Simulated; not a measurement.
# K4Zn2S8, PBE: a self-consistent calculation at fixed positions

Program: an electronic-structure code (development build), plane waves with its own PAW datasets. The cell is a known structure type with other elements put in, then strained and with its atoms displaced. It was generated, and needn't be a real material.

## Input

Lengths are in Å, energies in eV and positions fractional. Keys for the starting density, mixing and convergence are left out.

```yaml
crystal:
  lattice:
    - [6.811018, -0.042092, -0.007784]
    - [-0.043313, 7.099774, -0.070562]
    - [-2.741609, -0.064526, 8.069354]
  atoms:
    - { symbol: K, position: [0.768593, 0.237981, 0.568274] }
    - { symbol: K, position: [0.220772, 0.731096, 0.430963] }
    - { symbol: K, position: [0.707272, 0.241228, 0.038461] }
    - { symbol: K, position: [0.289608, 0.733362, 0.955348] }
    - { symbol: Zn, position: [0.288327, 0.260147, 0.205269] }
    - { symbol: Zn, position: [0.728338, 0.772973, 0.796932] }
    - { symbol: S, position: [0.114861, 0.274161, 0.939654] }
    - { symbol: S, position: [0.915411, 0.774929, 0.07657] }
    - { symbol: S, position: [0.077473, 0.268078, 0.370188] }
    - { symbol: S, position: [0.922566, 0.760233, 0.629489] }
    - { symbol: S, position: [0.49694, 0.008966, 0.266945] }
    - { symbol: S, position: [0.503284, 0.505644, 0.745752] }
    - { symbol: S, position: [0.5143, 0.512484, 0.257463] }
    - { symbol: S, position: [0.479819, 0.015513, 0.732373] }
kpoints:
  mp_grid: { grid: [3, 3, 3], shift: [0.0, 0.0, 0.5] }
magnetization:
  spin_polarized: false
scf:
  occupations: { method: gaussian, width: 0.1742 }
  lower_state_search: "off"
hamiltonian:
  pseudopotentials: { kind: paw }
  xc: pbe
basis:
  ecutwfc: 420
```

## Result

- Free energy: -20007.6019 eV per cell, -1429.1144 eV per atom (its zero depends on the PAW datasets)
- Energy extrapolated to zero smearing: -20007.3952 eV per cell
- Valence electrons: 108
- k-points at the start of the run: 14
- Spin: not polarised

Electrons near each atom are the smooth valence density's integral over a sphere (radii in Å: K 1.40, Zn 1.40, S 1.32). The spheres may overlap, only waves up to 11 Å⁻¹ are summed, and the values aren't ionic charges.

| Atom | Electrons |
|---|---|
| K 1 | 7.85 |
| K 2 | 7.84 |
| K 3 | 7.87 |
| K 4 | 7.88 |
| Zn 5 | 11.70 |
| Zn 6 | 11.51 |
| S 7 | 5.10 |
| S 8 | 5.06 |
| S 9 | 5.05 |
| S 10 | 5.09 |
| S 11 | 5.09 |
| S 12 | 5.05 |
| S 13 | 5.07 |
| S 14 | 5.05 |

Long-wave Fourier components of the smooth valence density, as its integral over the cell times exp(-iG·r), in electrons:

| h k l | d, Å | Re | Im |
|---|---|---|---|
| 0 0 1 | 8.065 | 8.14 | -0.29 |
| 0 1 0 | 7.098 | -0.08 | -0.32 |
| 1 0 0 | 6.446 | -8.78 | -0.72 |
| 1 0 -1 | 6.084 | 18.5 | -0.82 |
| 0 1 -1 | 5.382 | 19.9 | -2.43 |
| 0 1 1 | 5.276 | -20.4 | 2.21 |
| 1 -1 0 | 4.815 | 2.19 | 2.15 |
| 1 1 0 | 4.729 | -2.46 | 6.77 |
| 1 -1 -1 | 4.624 | 10.5 | 0.89 |
| 1 1 -1 | 4.615 | -7.62 | 1.12 |
| 1 0 1 | 4.391 | -24.6 | -0.22 |
| 1 0 -2 | 4.058 | 8.05 | -0.23 |
| 0 0 2 | 4.032 | -7.56 | 0.29 |
| 1 -1 1 | 3.774 | 4.06 | 0.44 |

This state isn't known to be the ground state.
